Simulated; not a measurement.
# SnThNi, PBE: a self-consistent calculation at fixed positions

Program: an electronic-structure code (development build), plane waves with its own PAW datasets. The cell matches entry 1538067 of the Crystallography Open Database, at 0.980 times its volume per atom.

## Input

Lengths are in Å, energies in eV and positions fractional. Keys for the starting density, mixing and convergence are left out.

```yaml
crystal:
  lattice:
    - [0.0, 3.247777, 3.247777]
    - [3.247777, 0.0, 3.247777]
    - [3.247777, 3.247777, 0.0]
  atoms:
    - { symbol: Sn, position: [0.5, 0.5, 0.5] }
    - { symbol: Th, position: [0.25, 0.25, 0.25] }
    - { symbol: Ni, position: [0.0, 0.0, 0.0] }
kpoints:
  mp_grid: { grid: [5, 5, 5], shift: [0.0, 0.0, 0.0] }
magnetization:
  spin_polarized: false
scf:
  occupations: { method: fermi_dirac }
  lower_state_search: "off"
hamiltonian:
  pseudopotentials: { kind: paw }
  xc: pbe
basis:
  ecutwfc: 420
```

## Result

- Free energy: -25095.7194 eV per cell, -8365.2398 eV per atom (its zero depends on the PAW datasets)
- Energy extrapolated to zero smearing: -25095.6832 eV per cell
- Valence electrons: 44
- k-points at the start of the run: 10
- Spin: not polarised

Electrons near each atom are the smooth valence density's integral over a sphere (radii in Å: Sn 1.40, Th 1.40, Ni 1.38). The spheres may overlap, only waves up to 11 Å⁻¹ are summed, and the values aren't ionic charges.

| Atom | Electrons |
|---|---|
| Sn 1 | 12.69 |
| Th 2 | 8.88 |
| Ni 3 | 17.54 |

Long-wave Fourier components of the smooth valence density, as the integral over the cell of the density times exp(-iG·r), in electrons:

| h k l | d, Å | Re | Im |
|---|---|---|---|
| 1 1 1 | 3.750 | 5.28 | 5.57 |
| 0 0 1 | 3.750 | 5.28 | -5.57 |
| 0 1 0 | 3.750 | 5.28 | -5.57 |
| 1 0 0 | 3.750 | 5.28 | -5.57 |
| 0 1 1 | 3.248 | 18.4 | 0.00 |
| 1 0 1 | 3.248 | 18.4 | 0.00 |
| 1 1 0 | 3.248 | 18.4 | 0.00 |
| 1 1 2 | 2.296 | 19.7 | 0.00 |
| 1 2 1 | 2.296 | 19.7 | 0.00 |
| 1 -1 0 | 2.296 | 19.7 | 0.00 |
| 2 1 1 | 2.296 | 19.7 | 0.00 |
| 0 1 -1 | 2.296 | 19.7 | 0.00 |
| 1 0 -1 | 2.296 | 19.7 | 0.00 |
| 0 1 2 | 1.958 | 5.26 | 0.85 |

This state isn't known to be the ground state. Spin polarisation was switched off, and a magnetic state may lie much lower.
